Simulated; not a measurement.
# PdTeSe, r2SCAN: a self-consistent calculation at fixed positions

Program: an electronic-structure code (development build), plane waves with its own PAW datasets. The cell is a crystal's, with a point defect. It was generated, and needn't be a real material.

## Input

Lengths are in Å, energies in eV and positions fractional. Keys for the starting density, mixing and convergence are left out.

```yaml
crystal:
  lattice:
    - [2.092386, 3.405424, 0.020601]
    - [-1.768843, 3.218627, -0.073562]
    - [0.119584, -0.038832, 5.078121]
  atoms:
    - { symbol: Pd, position: [0.051259, 0.926241, 0.002664] }
    - { symbol: Te, position: [0.255076, 0.304614, 0.256874] }
    - { symbol: Se, position: [0.677237, 0.618194, 0.653263] }
kpoints:
  mp_grid: { grid: [5, 6, 4], shift: [0.0, 0.5, 0.5] }
magnetization:
  spin_polarized: false
scf:
  occupations: { method: fermi_dirac }
  lower_state_search: "off"
hamiltonian:
  pseudopotentials: { kind: paw }
  xc: r2scan
basis:
  ecutwfc: 500
```

## Result

- Free energy: -19458.4563 eV per cell, -6486.1521 eV per atom (its zero depends on the PAW datasets)
- Energy extrapolated to zero smearing: -19458.4324 eV per cell
- Valence electrons: 50
- k-points at the start of the run: 60
- Spin: not polarised

Electrons near each atom are the smooth valence density's integral over a sphere (radii in Å: Pd 1.40, Te 1.40, Se 1.40). The spheres may overlap, only waves up to 11 Å⁻¹ are summed, and the values aren't ionic charges.

| Atom | Electrons |
|---|---|
| Pd 1 | 17.56 |
| Te 2 | 14.31 |
| Se 3 | 14.92 |

Long-wave Fourier components of the smooth valence density, as the integral over the cell of the density times exp(-iG·r), in electrons:

| h k l | d, Å | Re | Im |
|---|---|---|---|
| 0 0 1 | 5.073 | 6.84 | -1.82 |
| 1 0 0 | 3.472 | 6.63 | -3.91 |
| 1 1 0 | 3.300 | -0.22 | -5.57 |
| 0 1 0 | 3.189 | -0.66 | 3.82 |
| 1 0 1 | 2.912 | -3.53 | -12.5 |
| 1 0 -1 | 2.821 | 29.7 | -4.79 |
| 1 1 -1 | 2.791 | 1.50 | 1.54 |
| 0 1 -1 | 2.763 | 27.9 | 4.79 |
| 1 1 1 | 2.742 | 23.9 | 12.3 |
| 0 1 1 | 2.641 | 0.42 | -2.25 |
| 0 0 2 | 2.537 | -1.29 | -8.86 |
| 1 0 2 | 2.083 | 16.1 | 4.24 |
| 0 1 -2 | 2.035 | 5.19 | 2.35 |
| 1 1 -2 | 2.030 | 21.2 | 0.15 |

This state isn't known to be the ground state.
